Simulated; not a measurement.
# F6PbTi, r2SCAN: a self-consistent calculation at fixed positions

Program: an electronic-structure code (development build), plane waves with its own PAW datasets. The cell is a known structure type with other elements put in, then strained and with its atoms displaced. It was generated, and needn't be a real material.

## Input

Lengths are in Å, energies in eV and positions fractional. Keys for the starting density, mixing and convergence are left out.

```yaml
crystal:
  lattice:
    - [5.592953, -0.109029, 0.136042]
    - [-2.890898, 4.908139, -0.078452]
    - [-2.707898, 1.66176, 4.882931]
  atoms:
    - { symbol: F, position: [0.410958, 0.975198, 0.219476] }
    - { symbol: F, position: [0.015479, 0.223038, 0.190487] }
    - { symbol: F, position: [0.79083, 0.6245, 0.209105] }
    - { symbol: F, position: [0.600281, 0.031666, 0.774049] }
    - { symbol: F, position: [0.973358, 0.788231, 0.809909] }
    - { symbol: F, position: [0.235897, 0.409279, 0.805956] }
    - { symbol: Pb, position: [0.010749, 0.011414, 0.993314] }
    - { symbol: Ti, position: [0.498959, 0.470093, 0.50564] }
kpoints:
  mp_grid: { grid: [4, 4, 4], shift: [0.0, 0.0, 0.0] }
magnetization:
  spin_polarized: false
scf:
  occupations: { method: fermi_dirac }
  lower_state_search: "off"
hamiltonian:
  pseudopotentials: { kind: paw }
  xc: r2scan
basis:
  ecutwfc: 500
```

## Result

- Free energy: -19281.4284 eV per cell, -2410.1786 eV per atom (its zero depends on the PAW datasets)
- Energy extrapolated to zero smearing: -19281.2797 eV per cell
- Valence electrons: 68
- k-points at the start of the run: 36
- Spin: not polarised

Electrons near each atom are the smooth valence density's integral over a sphere (radii in Å: F 0.96, Pb 1.40, Ti 1.40). The spheres may overlap, only waves up to 11 Å⁻¹ are summed, and the values aren't ionic charges.

| Atom | Electrons |
|---|---|
| F 1 | 6.70 |
| F 2 | 6.72 |
| F 3 | 6.75 |
| F 4 | 6.70 |
| F 5 | 6.78 |
| F 6 | 6.74 |
| Pb 7 | 12.65 |
| Ti 8 | 10.12 |

Long-wave Fourier components of the smooth valence density, as its integral over the cell times exp(-iG·r), in electrons:

| h k l | d, Å | Re | Im |
|---|---|---|---|
| 0 0 1 | 4.950 | 12.0 | 0.58 |
| 0 1 0 | 4.615 | 6.46 | -1.73 |
| 1 -1 -1 | 4.613 | 7.06 | 1.02 |
| 1 0 0 | 4.587 | 5.17 | -0.10 |
| 1 -1 0 | 4.189 | 16.6 | -0.96 |
| 0 1 1 | 4.056 | 16.1 | 0.71 |
| 1 0 -1 | 3.937 | 17.6 | -0.30 |
| 1 0 1 | 2.986 | 20.4 | -1.63 |
| 0 1 -1 | 2.952 | 15.9 | 0.93 |
| 1 -1 -2 | 2.903 | 16.6 | -2.53 |
| 1 -2 -1 | 2.847 | -0.86 | -4.16 |
| 2 -1 -1 | 2.792 | -1.49 | -1.86 |
| 1 1 0 | 2.753 | -1.07 | 2.30 |
| 1 -1 1 | 2.594 | -2.54 | 2.53 |

This state isn't known to be the ground state.
